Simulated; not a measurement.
# Mg2Sb2Sr, r2SCAN: a self-consistent calculation at fixed positions

Program: an electronic-structure code (development build), plane waves with its own PAW datasets. The cell is strained, with displaced atoms. It was generated, and needn't be a real material.

## Input

Lengths are in Å, energies in eV and positions fractional. Keys for the starting density, mixing and convergence are left out.

```yaml
crystal:
  lattice:
    - [4.685246, 8.0e-06, 0.00597]
    - [-2.342616, 4.064444, -0.004894]
    - [0.009946, -0.003672, 7.800484]
  atoms:
    - { symbol: Mg, position: [0.365542, 0.661533, 0.630921] }
    - { symbol: Mg, position: [0.682626, 0.379153, 0.375898] }
    - { symbol: Sb, position: [0.277517, 0.684255, 0.245897] }
    - { symbol: Sb, position: [0.645779, 0.292864, 0.742879] }
    - { symbol: Sr, position: [0.958971, 0.928209, 0.026096] }
kpoints:
  mp_grid: { grid: [5, 5, 3], shift: [0.0, 0.5, 0.0] }
magnetization:
  spin_polarized: false
scf:
  occupations: { method: fermi_dirac, width: 0.0296 }
  lower_state_search: "off"
hamiltonian:
  pseudopotentials: { kind: paw }
  xc: r2scan
basis:
  ecutwfc: 500
```

## Result

- Free energy: -20410.0979 eV per cell, -4082.0196 eV per atom (its zero depends on the PAW datasets)
- Energy extrapolated to zero smearing: -20410.0979 eV per cell
- Valence electrons: 60
- k-points at the start of the run: 38
- Spin: not polarised

Electrons near each atom are the smooth valence density's integral over a sphere (radii in Å: Mg 1.40, Sb 1.40, Sr 1.40). The spheres may overlap, only waves up to 11 Å⁻¹ are summed, and the values aren't ionic charges.

| Atom | Electrons |
|---|---|
| Mg 1 | 8.88 |
| Mg 2 | 8.91 |
| Sb 3 | 13.37 |
| Sb 4 | 13.30 |
| Sr 5 | 8.05 |

Long-wave Fourier components of the smooth valence density, as the integral over the cell of the density times exp(-iG·r), in electrons:

| h k l | d, Å | Re | Im |
|---|---|---|---|
| 0 0 1 | 7.801 | -4.69 | -1.10 |
| 0 1 0 | 4.064 | -11.8 | 3.44 |
| 1 0 0 | 4.059 | -11.2 | 0.70 |
| 1 -1 0 | 4.059 | -14.8 | -3.82 |
| 0 0 2 | 3.900 | -16.5 | -3.47 |
| 0 1 -1 | 3.606 | 0.25 | 0.93 |
| 1 -1 1 | 3.605 | 12.0 | 1.31 |
| 1 0 1 | 3.603 | 2.15 | -7.18 |
| 0 1 1 | 3.603 | 23.0 | 3.96 |
| 1 0 -1 | 3.598 | 20.2 | 6.60 |
| 1 -1 -1 | 3.597 | 5.36 | -2.06 |
| 1 -1 2 | 2.816 | 28.5 | -0.11 |
| 0 1 -2 | 2.816 | -1.36 | 3.90 |
| 1 0 2 | 2.815 | -0.12 | 4.09 |

This state isn't known to be the ground state.
